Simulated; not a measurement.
# SrCuO2, a composed functional: a self-consistent calculation at fixed positions

Program: an electronic-structure code (development build), plane waves with its own PAW datasets. The cell is a known structure type with other elements put in, at an estimated volume. It was generated, and needn't be a real material.

## Input

Lengths are in Å, energies in eV and positions fractional. Keys for the starting density, mixing and convergence are left out.

```yaml
crystal:
  lattice:
    - [4.082264, 0.0, 0.0]
    - [0.0, 4.082264, 0.0]
    - [0.0, 0.0, 3.519404]
  atoms:
    - { symbol: Sr, position: [0.5, 0.5, 0.5], spin: 0.0 }
    - { symbol: Cu, position: [0.0, 0.0, 0.0], spin: 1.0 }
    - { symbol: O, position: [0.5, 0.0, 0.0], spin: 0.0 }
    - { symbol: O, position: [0.0, 0.5, 0.0], spin: 0.0 }
kpoints:
  mp_grid: { grid: [5, 5, 5], shift: [0, 0, 0] }
magnetization:
  spin_polarized: true
scf:
  occupations: { method: fermi_dirac, width: 0.0145 }
hamiltonian:
  pseudopotentials: { kind: paw }
  xc:
    exchange: pbe
    correlation: pbe
    exx: { coeff: 0.347, omega: 0.316 }
basis:
  ecutwfc: 420
```

## Result

- Free energy: -11307.5330 eV per cell, -2826.8832 eV per atom (its zero depends on the PAW datasets)
- Energy extrapolated to zero smearing: -11307.5330 eV per cell
- Valence electrons: 41
- k-points at the start of the run: 18
- Spin: collinear
- Total spin moment of the cell: about 1.0 μB

Electrons near each atom are the smooth valence density's integral over a sphere (radii in Å: Sr 1.40, Cu 1.40, O 0.95). The spheres may overlap, only waves up to 11 Å⁻¹ are summed, and the values aren't ionic charges. The spin moments are the program's own, from other spheres that don't overlap.

| Atom | Electrons | Spin moment, μB |
|---|---|---|
| Sr 1 | 8.05 | 0.00 |
| Cu 2 | 18.51 | 0.78 |
| O 3 | 5.67 | 0.12 |
| O 4 | 5.67 | 0.12 |

Long-wave Fourier components of the smooth valence density, as its integral over the cell times exp(-iG·r), in electrons:

| h k l | d, Å | Re | Im |
|---|---|---|---|
| 0 1 0 | 4.082 | 9.69 | 0.00 |
| 1 0 0 | 4.082 | 9.69 | 0.00 |
| 0 0 1 | 3.519 | 19.9 | 0.00 |
| 1 1 0 | 2.887 | 9.63 | 0.00 |
| 1 -1 0 | 2.887 | 9.63 | 0.00 |
| 0 1 1 | 2.666 | 17.6 | 0.00 |
| 0 1 -1 | 2.666 | 17.6 | 0.00 |
| 1 0 1 | 2.666 | 17.6 | 0.00 |
| 1 0 -1 | 2.666 | 17.6 | 0.00 |
| 1 1 1 | 2.232 | 2.41 | 0.00 |
| 1 1 -1 | 2.232 | 2.41 | 0.00 |
| 1 -1 1 | 2.232 | 2.41 | 0.00 |
| 1 -1 -1 | 2.232 | 2.41 | 0.00 |
| 0 2 0 | 2.041 | 20.2 | 0.00 |

This state isn't known to be the ground state.
